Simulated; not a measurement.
# Bi2Ag2Cs4, PBE: a self-consistent calculation at fixed positions

Program: an electronic-structure code (development build), plane waves with its own PAW datasets. The cell is a known structure type with other elements put in, at an estimated volume. It was generated, and needn't be a real material.

## Input

Lengths are in Å, energies in eV and positions fractional. Keys for the starting density, mixing and convergence are left out.

```yaml
crystal:
  lattice:
    - [5.467916, 4.339123, 0.0]
    - [5.467916, -4.339123, 0.0]
    - [0.0, 0.0, -6.555286]
  atoms:
    - { symbol: Bi, position: [0.2302, 0.7698, 0.75] }
    - { symbol: Bi, position: [0.7698, 0.2302, 0.25] }
    - { symbol: Ag, position: [0.496, 0.496, 0.0] }
    - { symbol: Ag, position: [0.504, 0.504, 0.5] }
    - { symbol: Cs, position: [0.678, 0.976, 0.737] }
    - { symbol: Cs, position: [0.322, 0.024, 0.237] }
    - { symbol: Cs, position: [0.976, 0.678, 0.263] }
    - { symbol: Cs, position: [0.024, 0.322, 0.763] }
kpoints:
  mp_grid: { grid: [3, 3, 3], shift: [0.0, 0.0, 0.5] }
magnetization:
  spin_polarized: false
scf:
  occupations: { method: fermi_dirac }
  lower_state_search: "off"
hamiltonian:
  pseudopotentials: { kind: paw }
  xc: pbe
basis:
  ecutwfc: 420
```

## Result

- Free energy: -62659.4056 eV per cell, -7832.4257 eV per atom (its zero depends on the PAW datasets)
- Energy extrapolated to zero smearing: -62659.4045 eV per cell
- Valence electrons: 104
- k-points at the start of the run: 8
- Spin: not polarised

Electrons near each atom are the smooth valence density's integral over a sphere (radii in Å: Bi 1.40, Ag 1.40, Cs 1.40). The spheres may overlap, only waves up to 11 Å⁻¹ are summed, and the values aren't ionic charges.

| Atom | Electrons |
|---|---|
| Bi 1 | 12.96 |
| Bi 2 | 12.96 |
| Ag 3 | 17.98 |
| Ag 4 | 17.98 |
| Cs 5 | 6.71 |
| Cs 6 | 6.71 |
| Cs 7 | 6.71 |
| Cs 8 | 6.71 |

Long-wave Fourier components of the smooth valence density, as its integral over the cell times exp(-iG·r), in electrons:

| h k l | d, Å | Re | Im |
|---|---|---|---|
| 0 1 0 | 6.798 | -23.9 | 0.00 |
| 1 0 0 | 6.798 | -23.9 | 0.00 |
| 1 1 0 | 5.468 | 43.9 | 0.00 |
| 0 1 1 | 4.719 | -14.5 | -1.75 |
| 0 1 -1 | 4.719 | 14.5 | -1.75 |
| 1 0 1 | 4.719 | 14.5 | -1.75 |
| 1 0 -1 | 4.719 | -14.5 | -1.75 |
| 1 -1 0 | 4.339 | 3.54 | 0.00 |
| 1 1 1 | 4.199 | 0.00 | 0.20 |
| 1 1 -1 | 4.199 | 0.00 | 0.20 |
| 1 -1 1 | 3.618 | -10.9 | 0.00 |
| 1 -1 -1 | 3.618 | 10.9 | 0.00 |
| 0 2 0 | 3.399 | 12.6 | 0.00 |
| 2 0 0 | 3.399 | 12.6 | 0.00 |

This state isn't known to be the ground state.
